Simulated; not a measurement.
# SrO6GeTe, r2SCANh: a self-consistent calculation at fixed positions

Program: an electronic-structure code (development build), plane waves with its own PAW datasets. The cell is strained, with displaced atoms. It was generated, and needn't be a real material.

## Input

Lengths are in Å, energies in eV and positions fractional. Keys for the starting density, mixing and convergence are left out.

```yaml
crystal:
  lattice:
    - [2.58503, 4.365433, 0.043939]
    - [-2.599047, 4.373526, 0.044043]
    - [-0.000111, 0.054189, 5.411323]
  atoms:
    - { symbol: Sr, position: [0.01976, 0.98422, 0.997549] }
    - { symbol: O, position: [0.382339, 0.619703, 0.308157] }
    - { symbol: O, position: [0.980412, 0.381533, 0.305973] }
    - { symbol: O, position: [0.609146, 0.015184, 0.293342] }
    - { symbol: O, position: [0.997368, 0.607964, 0.703573] }
    - { symbol: O, position: [0.627493, 0.373675, 0.699379] }
    - { symbol: O, position: [0.3876, 0.977921, 0.689409] }
    - { symbol: Ge, position: [0.700209, 0.652398, 0.49259] }
    - { symbol: Te, position: [0.341084, 0.309549, 0.49546] }
kpoints:
  mp_grid: { grid: [3, 3, 2], shift: [0, 0, 0] }
magnetization:
  spin_polarized: false
scf:
  occupations: { method: gaussian, width: 0.1296 }
hamiltonian:
  pseudopotentials: { kind: paw }
  xc: r2scanh
basis:
  ecutwfc: 500
```

## Result

The hybrid ran on the mesh above. Its free energy and density were then corrected to a 4×4×4 mesh, by adding the change that an r2SCAN run showed between the two meshes.

- Free energy: -18264.2307 eV per cell, -2029.3590 eV per atom (its zero depends on the PAW datasets)
- Valence electrons: 76
- k-points at the start of the run: 10
- Spin: not polarised

Electrons near each atom are the smooth valence density's integral over a sphere (radii in Å: Sr 1.40, O 0.95, Ge 1.40, Te 1.40). The spheres may overlap, only waves up to 11 Å⁻¹ are summed, and the values aren't ionic charges.

| Atom | Electrons |
|---|---|
| Sr 1 | 7.99 |
| O 2 | 5.78 |
| O 3 | 5.86 |
| O 4 | 5.87 |
| O 5 | 5.80 |
| O 6 | 5.77 |
| O 7 | 5.83 |
| Ge 8 | 14.49 |
| Te 9 | 15.26 |

Long-wave Fourier components of the smooth valence density, as the integral over the cell of the density times exp(-iG·r), in electrons:

| h k l | d, Å | Re | Im |
|---|---|---|---|
| 0 0 1 | 5.410 | -28.2 | -0.75 |
| 0 1 0 | 4.465 | -9.33 | -1.31 |
| 1 0 0 | 4.452 | -8.50 | 0.88 |
| 1 1 0 | 4.369 | -11.1 | -0.76 |
| 0 1 1 | 3.461 | 15.9 | 1.77 |
| 1 0 1 | 3.455 | 15.8 | -0.74 |
| 1 1 1 | 3.433 | 18.5 | 0.85 |
| 0 1 -1 | 3.426 | 16.9 | 1.57 |
| 1 0 -1 | 3.421 | 15.2 | -2.44 |
| 1 1 -1 | 3.366 | 17.9 | 0.49 |
| 0 0 2 | 2.705 | 1.50 | 1.41 |
| 1 -1 0 | 2.592 | 6.80 | -5.20 |
| 1 2 0 | 2.543 | 10.2 | 1.76 |
| 2 1 0 | 2.536 | 9.02 | -3.68 |

This state isn't known to be the ground state.
